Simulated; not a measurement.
# Lu4Si4O14, r2SCAN: a self-consistent calculation at fixed positions

Program: an electronic-structure code (development build), plane waves with its own PAW datasets. The cell is a slab in vacuum. It was generated, and needn't be a real material.

## Input

Lengths are in Å, energies in eV and positions fractional. Keys for the starting density, mixing and convergence are left out.

```yaml
crystal:
  lattice:
    - [5.438976, 0.0, 0.0]
    - [0.651013, 4.654413, 0.0]
    - [0.0, 0.0, 19.061804]
  atoms:
    - { symbol: Lu, position: [0.524203, 0.125292, 0.182308] }
    - { symbol: Lu, position: [0.251402, 0.317698, 0.462821] }
    - { symbol: Lu, position: [0.299371, 0.00665, 0.011087] }
    - { symbol: Lu, position: [0.038652, 0.189596, 0.292332] }
    - { symbol: Si, position: [0.074747, 0.694445, 0.160387] }
    - { symbol: Si, position: [0.807742, 0.886914, 0.436589] }
    - { symbol: Si, position: [0.746495, 0.439893, 0.033134] }
    - { symbol: Si, position: [0.487432, 0.615379, 0.314743] }
    - { symbol: O, position: [0.91379, 0.569454, 0.094694] }
    - { symbol: O, position: [0.664017, 0.751228, 0.37485] }
    - { symbol: O, position: [0.186556, 0.419825, 0.203999] }
    - { symbol: O, position: [0.936636, 0.604678, 0.481369] }
    - { symbol: O, position: [0.364672, 0.900064, 0.267124] }
    - { symbol: O, position: [0.104215, 0.082628, 0.550415] }
    - { symbol: O, position: [0.898045, 0.917336, 0.205354] }
    - { symbol: O, position: [0.62694, 0.116173, 0.48418] }
    - { symbol: O, position: [0.545649, 0.257901, 0.070857] }
    - { symbol: O, position: [0.275433, 0.4712, 0.352483] }
    - { symbol: O, position: [0.6567, 0.393246, 0.269294] }
    - { symbol: O, position: [0.411051, 0.591955, 0.550509] }
    - { symbol: O, position: [0.275837, 0.856188, 0.120312] }
    - { symbol: O, position: [0.010461, 0.050732, 0.400011] }
kpoints:
  mp_grid: { grid: [4, 4, 1], shift: [0.0, 0.5, 0.0] }
magnetization:
  spin_polarized: false
scf:
  occupations: { method: fermi_dirac }
  lower_state_search: "off"
hamiltonian:
  pseudopotentials: { kind: paw }
  xc: r2scan
basis:
  ecutwfc: 500
```

## Result

- Free energy: -69508.5975 eV per cell, -3159.4817 eV per atom (its zero depends on the PAW datasets)
- Energy extrapolated to zero smearing: -69508.4309 eV per cell
- Valence electrons: 200
- k-points at the start of the run: 8
- Spin: not polarised

Electrons near each atom are the smooth valence density's integral over a sphere (radii in Å: Lu 1.40, Si 1.40, O 0.95). The spheres may overlap, only waves up to 11 Å⁻¹ are summed, and the values aren't ionic charges.

| Atom | Electrons |
|---|---|
| Lu 1 | 23.08 |
| Lu 2 | 23.11 |
| Lu 3 | 22.68 |
| Lu 4 | 23.09 |
| Si 5 | 7.55 |
| Si 6 | 7.42 |
| Si 7 | 4.83 |
| Si 8 | 7.34 |
| O 9 | 5.94 |
| O 10 | 6.00 |
| O 11 | 5.97 |
| O 12 | 5.77 |
| O 13 | 5.92 |
| O 14 | 5.24 |
| O 15 | 5.95 |
| O 16 | 5.76 |
| O 17 | 5.88 |
| O 18 | 5.93 |
| O 19 | 5.97 |
| O 20 | 5.18 |
| O 21 | 5.90 |
| O 22 | 5.94 |

Long-wave Fourier components of the smooth valence density, as its integral over the cell times exp(-iG·r), in electrons:

| h k l | d, Å | Re | Im |
|---|---|---|---|
| 0 0 1 | 19.062 | -14.4 | -106 |
| 0 0 2 | 9.531 | 16.2 | -5.14 |
| 0 0 3 | 6.354 | -13.8 | -3.70 |
| 1 0 0 | 5.386 | -5.32 | -43.7 |
| 1 0 1 | 5.184 | -30.7 | 2.00 |
| 1 0 -1 | 5.184 | -11.3 | 2.91 |
| 0 0 4 | 4.766 | 42.4 | 3.52 |
| 1 0 2 | 4.689 | -3.61 | -4.84 |
| 1 0 -2 | 4.689 | -10.1 | -48.0 |
| 0 1 0 | 4.654 | 29.5 | -46.1 |
| 0 1 1 | 4.522 | -2.64 | -3.31 |
| 0 1 -1 | 4.522 | 55.7 | 29.8 |
| 0 1 2 | 4.182 | 4.04 | -7.01 |
| 0 1 -2 | 4.182 | -8.00 | 15.8 |

This state isn't known to be the ground state.
